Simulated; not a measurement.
# LaO6Ba2Nb, PBE: a self-consistent calculation at fixed positions

Program: an electronic-structure code (development build), plane waves with its own PAW datasets. The cell is a known structure type with other elements put in, at an estimated volume. It was generated, and needn't be a real material.

## Input

Lengths are in Å, energies in eV and positions fractional. Keys for the starting density, mixing and convergence are left out.

```yaml
crystal:
  lattice:
    - [0.0, 4.257517, 4.257517]
    - [4.257517, 0.0, 4.257517]
    - [4.257517, 4.257517, 0.0]
  atoms:
    - { symbol: La, position: [0.0, 0.0, 0.0] }
    - { symbol: O, position: [0.7335, 0.2665, 0.2665] }
    - { symbol: O, position: [0.2665, 0.7335, 0.2665] }
    - { symbol: O, position: [0.2665, 0.7335, 0.7335] }
    - { symbol: O, position: [0.7335, 0.2665, 0.7335] }
    - { symbol: O, position: [0.2665, 0.2665, 0.7335] }
    - { symbol: O, position: [0.7335, 0.7335, 0.2665] }
    - { symbol: Ba, position: [0.25, 0.25, 0.25] }
    - { symbol: Ba, position: [0.75, 0.75, 0.75] }
    - { symbol: Nb, position: [0.5, 0.5, 0.5] }
kpoints:
  mp_grid: { grid: [4, 4, 4], shift: [0.0, 0.0, 0.0] }
magnetization:
  spin_polarized: false
scf:
  occupations: { method: fermi_dirac }
  lower_state_search: "off"
hamiltonian:
  pseudopotentials: { kind: paw }
  xc: pbe
basis:
  ecutwfc: 420
```

## Result

- Free energy: -26120.6770 eV per cell, -2612.0677 eV per atom (its zero depends on the PAW datasets)
- Energy extrapolated to zero smearing: -26120.6770 eV per cell
- Valence electrons: 80
- k-points at the start of the run: 8
- Spin: not polarised

Electrons near each atom are the smooth valence density's integral over a sphere (radii in Å: La 1.40, O 0.95, Ba 1.40, Nb 1.40). The spheres may overlap, only waves up to 11 Å⁻¹ are summed, and the values aren't ionic charges.

| Atom | Electrons |
|---|---|
| La 1 | 8.66 |
| O 2 | 5.73 |
| O 3 | 5.73 |
| O 4 | 5.73 |
| O 5 | 5.73 |
| O 6 | 5.73 |
| O 7 | 5.73 |
| Ba 8 | 7.35 |
| Ba 9 | 7.35 |
| Nb 10 | 12.09 |

Long-wave Fourier components of the smooth valence density, as the integral over the cell of the density times exp(-iG·r), in electrons:

| h k l | d, Å | Re | Im |
|---|---|---|---|
| 0 0 1 | 4.916 | -5.81 | 0.00 |
| 0 1 0 | 4.916 | -5.81 | 0.00 |
| 1 0 0 | 4.916 | -5.81 | 0.00 |
| 1 1 1 | 4.916 | -5.81 | 0.00 |
| 0 1 1 | 4.258 | 15.1 | 0.00 |
| 1 0 1 | 4.258 | 15.1 | 0.00 |
| 1 1 0 | 4.258 | 15.1 | 0.00 |
| 0 1 -1 | 3.010 | 8.95 | 0.00 |
| 1 0 -1 | 3.010 | 8.95 | 0.00 |
| 1 1 2 | 3.010 | 8.95 | 0.00 |
| 1 -1 0 | 3.010 | 8.95 | 0.00 |
| 1 2 1 | 3.010 | 8.95 | 0.00 |
| 2 1 1 | 3.010 | 8.95 | 0.00 |
| 0 1 2 | 2.567 | -1.63 | 0.00 |

This state isn't known to be the ground state.
